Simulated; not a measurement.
# LuB, PBE: a self-consistent calculation at fixed positions

Program: an electronic-structure code (development build), plane waves with its own PAW datasets. The system is an isolated atom, molecule or cluster in a periodic box.

## Input

Lengths are in Å, energies in eV and positions fractional. Keys for the starting density, mixing and convergence are left out.

```yaml
crystal:
  lattice:
    - [11.411496, 0.0, 0.0]
    - [0.0, 9.720528, 0.0]
    - [0.0, 0.0, 10.231558]
  atoms:
    - { symbol: Lu, position: [0.238308, 0.799849, 0.7106] }
    - { symbol: B, position: [0.998415, 0.904803, 0.489461] }
kpoints:
  mp_grid: { grid: [1, 1, 1], shift: [0.0, 0.0, 0.0] }
magnetization:
  spin_polarized: false
scf:
  occupations: { method: fermi_dirac }
  lower_state_search: "off"
hamiltonian:
  pseudopotentials: { kind: paw }
  xc: pbe
basis:
  ecutwfc: 420
```

## Result

- Free energy: -14878.7760 eV per cell, -7439.3880 eV per atom (its zero depends on the PAW datasets)
- Energy extrapolated to zero smearing: -14878.5912 eV per cell
- Valence electrons: 28
- k-points at the start of the run: 1
- Spin: not polarised

Electrons near each atom are the smooth valence density's integral over a sphere (radii in Å: Lu 1.40, B 1.15). The spheres may overlap, only waves up to 11 Å⁻¹ are summed, and the values aren't ionic charges.

| Atom | Electrons |
|---|---|
| Lu 1 | 22.59 |
| B 2 | 1.91 |

Long-wave Fourier components of the smooth valence density, as its integral over the cell times exp(-iG·r), in electrons:

| h k l | d, Å | Re | Im |
|---|---|---|---|
| 1 0 0 | 11.412 | 4.74 | -23.8 |
| 0 0 1 | 10.232 | -8.74 | 22.8 |
| 0 1 0 | 9.720 | 9.69 | 24.1 |
| 1 0 1 | 7.618 | 19.1 | 7.05 |
| 1 0 -1 | 7.618 | -25.3 | 4.13 |
| 1 1 0 | 7.400 | 24.4 | -3.86 |
| 1 -1 0 | 7.400 | -18.9 | -10.1 |
| 0 1 1 | 7.047 | -24.7 | -0.17 |
| 0 1 -1 | 7.047 | 16.9 | -13.4 |
| 1 1 1 | 5.996 | -2.13 | 20.5 |
| 1 1 -1 | 5.996 | -12.4 | -20.7 |
| 1 -1 1 | 5.996 | 11.0 | -16.5 |
| 1 -1 -1 | 5.996 | -5.03 | 23.3 |
| 2 0 0 | 5.706 | -19.2 | -3.19 |

This state isn't known to be the ground state.
